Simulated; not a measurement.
# Cu4S4, r2SCAN: a self-consistent calculation at fixed positions

Program: an electronic-structure code (development build), plane waves with its own PAW datasets. The cell is a known structure type with other elements put in, at an estimated volume. It was generated, and needn't be a real material.

## Input

Lengths are in Å, energies in eV and positions fractional. Keys for the starting density, mixing and convergence are left out.

```yaml
crystal:
  lattice:
    - [5.98874173, 0.0, 0.0]
    - [0.0, 3.56497179, 0.0]
    - [0.0, 0.0, 6.1747261]
  atoms:
    - { symbol: Cu, position: [0.0035, 0.25, 0.2352] }
    - { symbol: Cu, position: [0.4965, 0.75, 0.7352] }
    - { symbol: Cu, position: [0.5035, 0.25, 0.2648] }
    - { symbol: Cu, position: [0.9965, 0.75, 0.7648] }
    - { symbol: S, position: [0.2419, 0.25, 0.5813] }
    - { symbol: S, position: [0.2581, 0.75, 0.0813] }
    - { symbol: S, position: [0.7419, 0.25, 0.9187] }
    - { symbol: S, position: [0.7581, 0.75, 0.4187] }
kpoints:
  mp_grid: { grid: [3, 5, 3], shift: [0.5, 0.5, 0.0] }
magnetization:
  spin_polarized: true
scf:
  occupations: { method: methfessel_paxton, width: 0.1509 }
hamiltonian:
  pseudopotentials: { kind: paw }
  xc: r2scan
basis:
  ecutwfc: 500
```

## Result

- Free energy: -30148.3909 eV per cell, -3768.5489 eV per atom (its zero depends on the PAW datasets)
- Energy extrapolated to zero smearing: -30148.3897 eV per cell
- Valence electrons: 100
- k-points at the start of the run: 12
- Spin: collinear
- Total spin moment of the cell: about -1.2 μB

Electrons near each atom are the smooth valence density's integral over a sphere (radii in Å: Cu 1.40, S 1.32). The spheres may overlap, only waves up to 11 Å⁻¹ are summed, and the values aren't ionic charges. The spin moments are the program's own, from other spheres that don't overlap.

| Atom | Electrons | Spin moment, μB |
|---|---|---|
| Cu 1 | 18.29 | -0.14 |
| Cu 2 | 18.29 | -0.14 |
| Cu 3 | 18.29 | -0.14 |
| Cu 4 | 18.29 | -0.14 |
| S 5 | 5.32 | -0.14 |
| S 6 | 5.32 | -0.14 |
| S 7 | 5.32 | -0.14 |
| S 8 | 5.32 | -0.14 |

Long-wave Fourier components of the smooth valence density, as its integral over the cell times exp(-iG·r), in electrons:

| h k l | d, Å | Re | Im |
|---|---|---|---|
| 1 0 1 | 4.299 | 5.39 | 0.00 |
| 1 0 -1 | 4.299 | 5.39 | 0.00 |
| 0 0 2 | 3.087 | -52.1 | 0.00 |
| 0 1 1 | 3.087 | -53.2 | 0.00 |
| 0 1 -1 | 3.087 | 53.2 | 0.00 |
| 2 0 0 | 2.994 | 47.7 | 0.00 |
| 1 0 2 | 2.744 | -7.66 | 0.00 |
| 1 0 -2 | 2.744 | 7.66 | 0.00 |
| 1 1 1 | 2.744 | 7.50 | 0.00 |
| 1 1 -1 | 2.744 | 7.50 | 0.00 |
| 1 -1 1 | 2.744 | -7.50 | 0.00 |
| 1 -1 -1 | 2.744 | -7.50 | 0.00 |
| 2 0 1 | 2.694 | -2.03 | 0.00 |
| 2 0 -1 | 2.694 | 2.03 | 0.00 |

This state isn't known to be the ground state.
